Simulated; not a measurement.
# La2Cu2Si2, revPBE: a self-consistent calculation at fixed positions

Program: an electronic-structure code (development build), plane waves with its own PAW datasets. The cell is disordered. It was generated, and needn't be a real material.

## Input

Lengths are in Å, energies in eV and positions fractional. Keys for the starting density, mixing and convergence are left out.

```yaml
crystal:
  lattice:
    - [5.764815, -1.205896, -0.507152]
    - [-0.202355, 4.79315, 0.522959]
    - [-0.373769, -0.183286, 4.823357]
  atoms:
    - { symbol: La, position: [0.710707, 0.870108, 0.649743] }
    - { symbol: La, position: [0.982085, 0.569583, 0.226542] }
    - { symbol: Cu, position: [0.401781, 0.327476, 0.411278] }
    - { symbol: Cu, position: [0.132623, 0.331109, 0.771095] }
    - { symbol: Si, position: [0.472222, 0.901512, 0.104758] }
    - { symbol: Si, position: [0.523329, 0.363816, 0.95314] }
kpoints:
  mp_grid: { grid: [3, 4, 4], shift: [0.0, 0.5, 0.5] }
magnetization:
  spin_polarized: false
scf:
  occupations: { method: gaussian, width: 0.0142 }
  lower_state_search: "off"
hamiltonian:
  pseudopotentials: { kind: paw }
  xc: revpbe
basis:
  ecutwfc: 420
```

## Result

- Free energy: -27047.2166 eV per cell, -4507.8694 eV per atom (its zero depends on the PAW datasets)
- Energy extrapolated to zero smearing: -27047.2161 eV per cell
- Valence electrons: 68
- k-points at the start of the run: 24
- Spin: not polarised

Electrons near each atom are the smooth valence density's integral over a sphere (radii in Å: La 1.40, Cu 1.40, Si 1.40). The spheres may overlap, only waves up to 11 Å⁻¹ are summed, and the values aren't ionic charges.

| Atom | Electrons |
|---|---|
| La 1 | 8.40 |
| La 2 | 8.29 |
| Cu 3 | 18.55 |
| Cu 4 | 18.59 |
| Si 5 | 3.43 |
| Si 6 | 3.63 |

Long-wave Fourier components of the smooth valence density, as the integral over the cell of the density times exp(-iG·r), in electrons:

| h k l | d, Å | Re | Im |
|---|---|---|---|
| 1 0 0 | 5.664 | -2.22 | -14.5 |
| 0 0 1 | 4.781 | -10.9 | 5.81 |
| 0 1 0 | 4.666 | -17.3 | -22.1 |
| 1 -1 0 | 4.132 | 17.0 | 9.37 |
| 1 0 -1 | 3.933 | 8.36 | -8.28 |
| 1 0 1 | 3.426 | 13.9 | 15.0 |
| 0 1 1 | 3.402 | 8.70 | 9.92 |
| 1 -1 -1 | 3.357 | 9.61 | -0.42 |
| 0 1 -1 | 3.280 | -3.46 | 5.49 |
| 1 1 0 | 3.233 | -24.8 | 14.8 |
| 1 -1 1 | 2.938 | -33.3 | 7.89 |
| 2 0 0 | 2.832 | 5.16 | -1.72 |
| 1 1 -1 | 2.748 | -8.67 | -1.72 |
| 2 -1 0 | 2.736 | -6.45 | 3.14 |

This state isn't known to be the ground state.
